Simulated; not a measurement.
# Ni3Nb, PBE: a self-consistent calculation at fixed positions

Program: an electronic-structure code (development build), plane waves with its own PAW datasets. The cell is a crystal's, with a point defect. It was generated, and needn't be a real material.

## Input

Lengths are in Å, energies in eV and positions fractional. Keys for the starting density, mixing and convergence are left out.

```yaml
crystal:
  lattice:
    - [0.003072, 3.711645, -0.004466]
    - [3.699208, 0.003072, -0.009096]
    - [1.860449, 1.86193, -3.811889]
  atoms:
    - { symbol: Ni, position: [0.969814, 0.993607, 0.982443], spin: 2, spin_axis: [0.40162, 0.40194, -0.82289] }
    - { symbol: Nb, position: [0.510663, 0.498929, 0.998132], spin: -1, spin_axis: [0.40162, 0.40194, -0.82289] }
    - { symbol: Ni, position: [0.705969, 0.220974, 0.52459], spin: 2, spin_axis: [0.40162, 0.40194, -0.82289] }
    - { symbol: Ni, position: [0.218281, 0.715198, 0.534531], spin: -2, spin_axis: [0.40162, 0.40194, -0.82289] }
kpoints:
  mp_grid: { grid: [5, 5, 5], shift: [0.0, 0.0, 0.0] }
magnetization:
  noncollinear: true
  spin_orbit: false
scf:
  occupations: { method: fermi_dirac, width: 0.014 }
hamiltonian:
  pseudopotentials: { kind: paw }
  xc: pbe
basis:
  ecutwfc: 420
```

## Result

- Free energy: -22072.3805 eV per cell, -5518.0951 eV per atom (its zero depends on the PAW datasets)
- Energy extrapolated to zero smearing: -22072.3800 eV per cell
- Valence electrons: 67
- k-points at the start of the run: 63
- Spin: spinor wavefunctions, with every site's spin moment under 0.01 μB

Electrons near each atom are the smooth valence density's integral over a sphere (radii in Å: Ni 1.38, Nb 1.40). The spheres may overlap, only waves up to 11 Å⁻¹ are summed, and the values aren't ionic charges.

| Atom | Electrons |
|---|---|
| Ni 1 | 17.87 |
| Nb 2 | 11.45 |
| Ni 3 | 17.84 |
| Ni 4 | 17.86 |

Long-wave Fourier components of the smooth valence density, as the integral over the cell of the density times exp(-iG·r), in electrons:

| h k l | d, Å | Re | Im |
|---|---|---|---|
| 0 0 1 | 3.805 | -6.13 | 7.32 |
| 1 0 1 | 3.339 | 8.13 | 4.76 |
| 0 1 1 | 3.333 | 6.22 | 1.99 |
| 1 0 0 | 3.333 | 5.44 | 2.98 |
| 0 1 0 | 3.321 | 6.24 | 0.44 |
| 1 1 1 | 2.622 | -6.85 | -2.38 |
| 1 -1 0 | 2.618 | -7.06 | 0.52 |
| 1 1 2 | 2.164 | 36.3 | 6.16 |
| 1 -1 -1 | 2.159 | 36.9 | 5.00 |
| 1 -1 1 | 2.155 | 36.7 | -0.68 |
| 1 1 0 | 2.154 | 35.0 | 11.7 |
| 0 1 2 | 2.097 | 7.40 | 2.51 |
| 1 0 2 | 2.097 | 3.74 | 4.82 |
| 1 0 -1 | 2.092 | 6.93 | 1.28 |

This state isn't known to be the ground state.
